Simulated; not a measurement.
# O6B2Tl6, PBE: a self-consistent calculation at fixed positions

Program: an electronic-structure code (development build), plane waves with its own PAW datasets. The cell is strained, with displaced atoms. It was generated, and needn't be a real material.

## Input

Lengths are in Å, energies in eV and positions fractional. Keys for the starting density, mixing and convergence are left out.

```yaml
crystal:
  lattice:
    - [9.317206, 0.119487, -0.05788]
    - [-4.555125, 8.049082, -0.080608]
    - [-0.023558, -0.051485, 3.586524]
  atoms:
    - { symbol: O, position: [0.56751, 0.154795, 0.231933] }
    - { symbol: O, position: [0.392796, 0.570517, 0.74226] }
    - { symbol: O, position: [0.837203, 0.39798, 0.214626] }
    - { symbol: O, position: [0.416855, 0.828287, 0.746776] }
    - { symbol: O, position: [0.594931, 0.432095, 0.237635] }
    - { symbol: O, position: [0.156893, 0.592701, 0.762014] }
    - { symbol: B, position: [0.663182, 0.331232, 0.242581] }
    - { symbol: B, position: [0.32338, 0.663697, 0.739496] }
    - { symbol: Tl, position: [0.286468, 0.356947, 0.232613] }
    - { symbol: Tl, position: [0.948486, 0.2884, 0.769607] }
    - { symbol: Tl, position: [0.656371, 0.954999, 0.268986] }
    - { symbol: Tl, position: [0.712593, 0.63901, 0.769039] }
    - { symbol: Tl, position: [0.052736, 0.698156, 0.240513] }
    - { symbol: Tl, position: [0.349924, 0.068717, 0.725562] }
kpoints:
  mp_grid: { grid: [3, 3, 5], shift: [0.0, 0.0, 0.5] }
magnetization:
  spin_polarized: false
scf:
  occupations: { method: methfessel_paxton, width: 0.0715 }
  lower_state_search: "off"
hamiltonian:
  pseudopotentials: { kind: paw }
  xc: pbe
basis:
  ecutwfc: 420
```

## Result

- Free energy: -72384.3477 eV per cell, -5170.3105 eV per atom (its zero depends on the PAW datasets)
- Energy extrapolated to zero smearing: -72384.3477 eV per cell
- Valence electrons: 120
- k-points at the start of the run: 23
- Spin: not polarised

Electrons near each atom are the smooth valence density's integral over a sphere (radii in Å: O 0.95, B 1.15, Tl 1.40). The spheres may overlap, only waves up to 11 Å⁻¹ are summed, and the values aren't ionic charges.

| Atom | Electrons |
|---|---|
| O 1 | 5.76 |
| O 2 | 5.88 |
| O 3 | 5.76 |
| O 4 | 5.82 |
| O 5 | 5.83 |
| O 6 | 5.83 |
| B 7 | 4.96 |
| B 8 | 5.89 |
| Tl 9 | 11.20 |
| Tl 10 | 11.21 |
| Tl 11 | 11.19 |
| Tl 12 | 11.20 |
| Tl 13 | 11.22 |
| Tl 14 | 11.18 |

Long-wave Fourier components of the smooth valence density, as the integral over the cell of the density times exp(-iG·r), in electrons:

| h k l | d, Å | Re | Im |
|---|---|---|---|
| 1 0 0 | 8.166 | -12.5 | -0.74 |
| 0 1 0 | 8.104 | -16.1 | -1.95 |
| 1 -1 0 | 7.989 | -15.9 | 0.48 |
| 1 1 0 | 4.726 | -12.7 | 1.82 |
| 2 -1 0 | 4.657 | -9.78 | 1.11 |
| 1 -2 0 | 4.623 | -13.7 | 1.34 |
| 2 0 0 | 4.083 | -5.28 | 0.66 |
| 0 2 0 | 4.052 | -1.76 | -3.84 |
| 2 -2 0 | 3.994 | -5.88 | -2.14 |
| 0 0 1 | 3.585 | 3.14 | 0.12 |
| 1 0 -1 | 3.313 | -11.0 | 1.40 |
| 0 1 -1 | 3.313 | 7.57 | -0.90 |
| 1 -1 1 | 3.275 | -10.9 | 0.19 |
| 1 -1 -1 | 3.267 | 10.3 | -1.38 |

This state isn't known to be the ground state.
